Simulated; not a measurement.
# OH2, r2SCAN: a self-consistent calculation at fixed positions

Program: an electronic-structure code (development build), plane waves with its own PAW datasets. The system is an isolated atom, molecule or cluster in a periodic box.

## Input

Lengths are in Å, energies in eV and positions fractional. Keys for the starting density, mixing and convergence are left out.

```yaml
crystal:
  lattice:
    - [9.713625, 0.0, 0.0]
    - [0.0, 9.671708, 0.0]
    - [0.0, 0.0, 9.419265]
  atoms:
    - { symbol: O, position: [0.491250778, 0.462200755, 0.460990371] }
    - { symbol: H, position: [0.552979446, 0.448957973, 0.539009629] }
    - { symbol: H, position: [0.447020554, 0.551042027, 0.467899237] }
kpoints:
  mp_grid: { grid: [1, 1, 1], shift: [0.0, 0.0, 0.0] }
magnetization:
  spin_polarized: false
scf:
  occupations: { method: gaussian, width: 0.0696 }
  lower_state_search: "off"
hamiltonian:
  pseudopotentials: { kind: paw }
  xc: r2scan
basis:
  ecutwfc: 500
```

## Result

- Free energy: -600.3494 eV per cell, -200.1165 eV per atom (its zero depends on the PAW datasets)
- Energy extrapolated to zero smearing: -600.3494 eV per cell
- Valence electrons: 8
- k-points at the start of the run: 1
- Spin: not polarised

Electrons near each atom are the smooth valence density's integral over a sphere (radii in Å: O 0.95, H 0.66). The spheres may overlap, only waves up to 11 Å⁻¹ are summed, and the values aren't ionic charges.

| Atom | Electrons |
|---|---|
| O 1 | 6.00 |
| H 2 | 1.08 |
| H 3 | 1.06 |

Long-wave Fourier components of the smooth valence density, as its integral over the cell times exp(-iG·r), in electrons:

| h k l | d, Å | Re | Im |
|---|---|---|---|
| 1 0 0 | 9.714 | -7.62 | -0.35 |
| 0 1 0 | 9.672 | -7.46 | -1.51 |
| 0 0 1 | 9.419 | -7.46 | -1.52 |
| 1 1 0 | 6.854 | 7.13 | 1.77 |
| 1 -1 0 | 6.854 | 7.11 | -1.12 |
| 1 0 1 | 6.762 | 6.98 | 1.80 |
| 1 0 -1 | 6.762 | 7.25 | -1.13 |
| 0 1 1 | 6.748 | 6.69 | 2.83 |
| 0 1 -1 | 6.748 | 7.24 | -0.02 |
| 1 1 1 | 5.542 | -6.26 | -3.01 |
| 1 1 -1 | 5.542 | -7.04 | -0.30 |
| 1 -1 1 | 5.542 | -6.78 | -0.35 |
| 1 -1 -1 | 5.542 | -6.49 | 2.43 |
| 2 0 0 | 4.857 | 6.63 | 0.63 |

This state isn't known to be the ground state.
